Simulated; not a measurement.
# Ge4Yb4Fe4, r2SCAN: a self-consistent calculation at fixed positions

Program: an electronic-structure code (development build), plane waves with its own PAW datasets. The cell is a known structure type with other elements put in, then strained and with its atoms displaced. It was generated, and needn't be a real material.

## Input

Lengths are in Å, energies in eV and positions fractional. Keys for the starting density, mixing and convergence are left out.

```yaml
crystal:
  lattice:
    - [6.697407, -0.024091, 0.083618]
    - [-0.014954, 4.152232, 0.03639]
    - [0.093093, 0.065266, 7.520051]
  atoms:
    - { symbol: Ge, position: [0.270184, 0.269566, 0.104885] }
    - { symbol: Ge, position: [0.269614, 0.667268, 0.628831] }
    - { symbol: Ge, position: [0.742081, 0.207852, 0.397058] }
    - { symbol: Ge, position: [0.824124, 0.735063, 0.888918] }
    - { symbol: Yb, position: [0.007489, 0.276559, 0.668628] }
    - { symbol: Yb, position: [0.513358, 0.78391, 0.181055] }
    - { symbol: Yb, position: [0.511858, 0.287836, 0.808591] }
    - { symbol: Yb, position: [0.017864, 0.760124, 0.274337] }
    - { symbol: Fe, position: [0.370752, 0.237704, 0.449324] }
    - { symbol: Fe, position: [0.150483, 0.737787, 0.917954] }
    - { symbol: Fe, position: [0.815493, 0.198813, 0.085274] }
    - { symbol: Fe, position: [0.662505, 0.693729, 0.577921] }
kpoints:
  mp_grid: { grid: [3, 4, 3], shift: [0.0, 0.5, 0.5] }
magnetization:
  spin_polarized: false
scf:
  occupations: { method: fermi_dirac }
  lower_state_search: standard
hamiltonian:
  pseudopotentials: { kind: paw }
  xc: r2scan
basis:
  ecutwfc: 500
```

## Result

- Free energy: -90377.0696 eV per cell, -7531.4225 eV per atom (its zero depends on the PAW datasets)
- Energy extrapolated to zero smearing: -90376.6615 eV per cell
- Valence electrons: 216
- k-points at the start of the run: 18
- Spin: not polarised

Electrons near each atom are the smooth valence density's integral over a sphere (radii in Å: Ge 1.40, Yb 1.40, Fe 1.40). The spheres may overlap, only waves up to 11 Å⁻¹ are summed, and the values aren't ionic charges.

| Atom | Electrons |
|---|---|
| Ge 1 | 13.21 |
| Ge 2 | 13.46 |
| Ge 3 | 13.34 |
| Ge 4 | 13.39 |
| Yb 5 | 22.29 |
| Yb 6 | 22.21 |
| Yb 7 | 22.25 |
| Yb 8 | 22.17 |
| Fe 9 | 15.68 |
| Fe 10 | 15.94 |
| Fe 11 | 15.77 |
| Fe 12 | 15.72 |

Long-wave Fourier components of the smooth valence density, as its integral over the cell times exp(-iG·r), in electrons:

| h k l | d, Å | Re | Im |
|---|---|---|---|
| 0 0 1 | 7.517 | 2.44 | 2.09 |
| 1 0 0 | 6.696 | -1.44 | 2.25 |
| 1 0 1 | 5.063 | 6.90 | 1.48 |
| 1 0 -1 | 4.939 | -0.67 | -1.89 |
| 0 1 0 | 4.152 | -8.02 | -0.92 |
| 0 0 2 | 3.759 | -15.6 | -15.5 |
| 0 1 1 | 3.662 | 24.6 | -10.8 |
| 0 1 -1 | 3.607 | -11.2 | 32.5 |
| 1 -1 0 | 3.540 | -0.98 | -2.04 |
| 1 1 0 | 3.517 | 3.82 | 19.0 |
| 2 0 0 | 3.348 | 14.1 | 0.01 |
| 1 0 2 | 3.313 | -12.2 | 2.37 |
| 1 0 -2 | 3.243 | 1.40 | 0.98 |
| 1 1 1 | 3.220 | 7.40 | 13.3 |

This state isn't known to be the ground state.
